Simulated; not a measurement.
# YOs2Si2, PBE: a self-consistent calculation at fixed positions

Program: an electronic-structure code (development build), plane waves with its own PAW datasets. The cell is strained, with displaced atoms. It was generated, and needn't be a real material.

## Input

Lengths are in Å, energies in eV and positions fractional. Keys for the starting density, mixing and convergence are left out.

```yaml
crystal:
  lattice:
    - [-0.07644, 4.317257, -0.103119]
    - [4.167016, -0.07644, 0.028945]
    - [2.011373, 2.241232, -4.934854]
  atoms:
    - { symbol: "Y", position: [0.025197, 0.017662, 0.986881] }
    - { symbol: Os, position: [0.694236, 0.253944, 0.46193] }
    - { symbol: Os, position: [0.20957, 0.717514, 0.482319] }
    - { symbol: Si, position: [0.393933, 0.332826, 0.266317] }
    - { symbol: Si, position: [0.612524, 0.605721, 0.782649] }
kpoints:
  mp_grid: { grid: [5, 5, 4], shift: [0.0, 0.5, 0.5] }
magnetization:
  spin_polarized: false
scf:
  occupations: { method: gaussian, width: 0.0473 }
  lower_state_search: "off"
hamiltonian:
  pseudopotentials: { kind: paw }
  xc: pbe
basis:
  ecutwfc: 420
```

## Result

- Free energy: -27890.4358 eV per cell, -5578.0872 eV per atom (its zero depends on the PAW datasets)
- Energy extrapolated to zero smearing: -27890.4341 eV per cell
- Valence electrons: 51
- k-points at the start of the run: 50
- Spin: not polarised

Electrons near each atom are the smooth valence density's integral over a sphere (radii in Å: Y 1.40, Os 1.40, Si 1.40). The spheres may overlap, only waves up to 11 Å⁻¹ are summed, and the values aren't ionic charges.

| Atom | Electrons |
|---|---|
| Y 1 | 8.86 |
| Os 2 | 15.14 |
| Os 3 | 15.01 |
| Si 4 | 4.78 |
| Si 5 | 3.63 |

Long-wave Fourier components of the smooth valence density, as its integral over the cell times exp(-iG·r), in electrons:

| h k l | d, Å | Re | Im |
|---|---|---|---|
| 0 0 1 | 4.893 | -17.1 | -3.91 |
| 1 0 1 | 4.018 | 6.66 | 1.14 |
| 1 0 0 | 3.877 | 2.70 | -1.37 |
| 0 1 0 | 3.850 | 1.69 | -1.49 |
| 0 1 1 | 3.815 | 4.82 | 0.00 |
| 1 -1 0 | 3.050 | -10.4 | -4.73 |
| 1 1 1 | 2.944 | -7.92 | -10.7 |
| 1 0 2 | 2.664 | 3.22 | -2.07 |
| 1 -1 1 | 2.640 | 18.4 | 6.07 |
| 0 1 -1 | 2.584 | 7.82 | -0.74 |
| 0 1 2 | 2.553 | 5.13 | 0.22 |
| 1 1 2 | 2.550 | 15.2 | 9.68 |
| 1 0 -1 | 2.543 | 4.57 | -1.01 |
| 1 -1 -1 | 2.539 | 19.3 | 0.08 |

This state isn't known to be the ground state.
